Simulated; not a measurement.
# Be4Au, r2SCAN: a self-consistent calculation at fixed positions

Program: an electronic-structure code (development build), plane waves with its own PAW datasets. The cell is a crystal's, with a point defect. It was generated, and needn't be a real material.

## Input

Lengths are in Å, energies in eV and positions fractional. Keys for the starting density, mixing and convergence are left out.

```yaml
crystal:
  lattice:
    - [0.027566, 3.167726, 3.165203]
    - [2.953516, 0.113625, 3.079144]
    - [3.076426, 3.204577, -0.009285]
  atoms:
    - { symbol: Be, position: [0.651051, 0.604998, 0.611444] }
    - { symbol: Be, position: [0.120802, 0.665249, 0.611259] }
    - { symbol: Be, position: [0.654479, 0.086914, 0.661798] }
    - { symbol: Au, position: [0.0614, 0.991388, 0.980352] }
    - { symbol: Be, position: [0.264329, 0.250569, 0.251893] }
kpoints:
  mp_grid: { grid: [5, 5, 5], shift: [0.0, 0.0, 0.0] }
magnetization:
  spin_polarized: false
scf:
  occupations: { method: cold, width: 0.0197 }
  lower_state_search: "off"
hamiltonian:
  pseudopotentials: { kind: paw }
  xc: r2scan
basis:
  ecutwfc: 500
```

## Result

- Free energy: -13535.7124 eV per cell, -2707.1425 eV per atom (its zero depends on the PAW datasets)
- Energy extrapolated to zero smearing: -13535.7123 eV per cell
- Valence electrons: 27
- k-points at the start of the run: 63
- Spin: not polarised

Electrons near each atom are the smooth valence density's integral over a sphere (radii in Å: Be 1.31, Au 1.40). The spheres may overlap, only waves up to 11 Å⁻¹ are summed, and the values aren't ionic charges.

| Atom | Electrons |
|---|---|
| Be 1 | 2.08 |
| Be 2 | 2.16 |
| Be 3 | 2.17 |
| Au 4 | 18.02 |
| Be 5 | 1.67 |

Long-wave Fourier components of the smooth valence density, as its integral over the cell times exp(-iG·r), in electrons:

| h k l | d, Å | Re | Im |
|---|---|---|---|
| 0 0 1 | 3.628 | 11.6 | 2.76 |
| 1 1 1 | 3.609 | 12.3 | -2.41 |
| 1 0 0 | 3.566 | 11.9 | -4.93 |
| 0 1 0 | 3.436 | 12.6 | 0.82 |
| 1 0 1 | 3.126 | 10.7 | -3.69 |
| 1 1 0 | 3.125 | 11.0 | -3.30 |
| 0 1 1 | 2.997 | 11.0 | 1.56 |
| 2 1 1 | 2.239 | 6.96 | -4.75 |
| 1 1 2 | 2.219 | 8.45 | -0.78 |
| 1 0 -1 | 2.199 | 7.28 | -4.01 |
| 0 1 -1 | 2.182 | 8.18 | -0.67 |
| 1 2 1 | 2.129 | 7.71 | -1.25 |
| 1 -1 0 | 2.112 | 6.99 | -3.30 |
| 2 1 2 | 1.912 | 5.74 | -2.85 |

This state isn't known to be the ground state.
